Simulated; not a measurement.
# ZnRh, PBE: a self-consistent calculation at fixed positions

Program: an electronic-structure code (development build), plane waves with its own PAW datasets. The cell is a known structure type with other elements put in, then strained and with its atoms displaced. It was generated, and needn't be a real material.

## Input

Lengths are in Å, energies in eV and positions fractional. Keys for the starting density, mixing and convergence are left out.

```yaml
crystal:
  lattice:
    - [2.71585, 0.024174, 0.096616]
    - [0.024174, 2.699064, -0.002733]
    - [0.115871, -0.003278, 3.402904]
  atoms:
    - { symbol: Zn, position: [0.020634, 0.888421, 0.9803] }
    - { symbol: Rh, position: [0.441447, 0.505438, 0.503697] }
kpoints:
  mp_grid: { grid: [7, 7, 5], shift: [0.0, 0.0, 0.0] }
magnetization:
  spin_polarized: false
scf:
  occupations: { method: fermi_dirac }
  lower_state_search: "off"
hamiltonian:
  pseudopotentials: { kind: paw }
  xc: pbe
basis:
  ecutwfc: 420
```

## Result

- Free energy: -9721.5901 eV per cell, -4860.7951 eV per atom (its zero depends on the PAW datasets)
- Energy extrapolated to zero smearing: -9721.5642 eV per cell
- Valence electrons: 29
- k-points at the start of the run: 123
- Spin: not polarised

Electrons near each atom are the smooth valence density's integral over a sphere (radii in Å: Zn 1.40, Rh 1.40). The spheres may overlap, only waves up to 11 Å⁻¹ are summed, and the values aren't ionic charges.

| Atom | Electrons |
|---|---|
| Zn 1 | 12.13 |
| Rh 2 | 16.69 |

Long-wave Fourier components of the smooth valence density, as its integral over the cell times exp(-iG·r), in electrons:

| h k l | d, Å | Re | Im |
|---|---|---|---|
| 0 0 1 | 3.397 | -2.87 | 1.40 |
| 1 0 0 | 2.711 | -1.24 | -4.58 |
| 0 1 0 | 2.699 | -3.69 | 5.49 |
| 1 0 1 | 2.194 | 14.0 | 2.53 |
| 0 1 -1 | 2.116 | 12.8 | 3.56 |
| 0 1 1 | 2.110 | 11.7 | 4.46 |
| 1 0 -1 | 2.050 | 12.6 | 1.01 |
| 1 1 0 | 1.930 | 11.2 | 5.41 |
| 1 -1 0 | 1.895 | 9.72 | -2.08 |
| 1 1 1 | 1.713 | -0.62 | 1.99 |
| 0 0 2 | 1.698 | 10.2 | 1.12 |
| 1 -1 1 | 1.692 | -0.48 | -5.40 |
| 1 1 -1 | 1.645 | 0.39 | 0.65 |
| 1 -1 -1 | 1.621 | -1.12 | -6.13 |

This state isn't known to be the ground state.
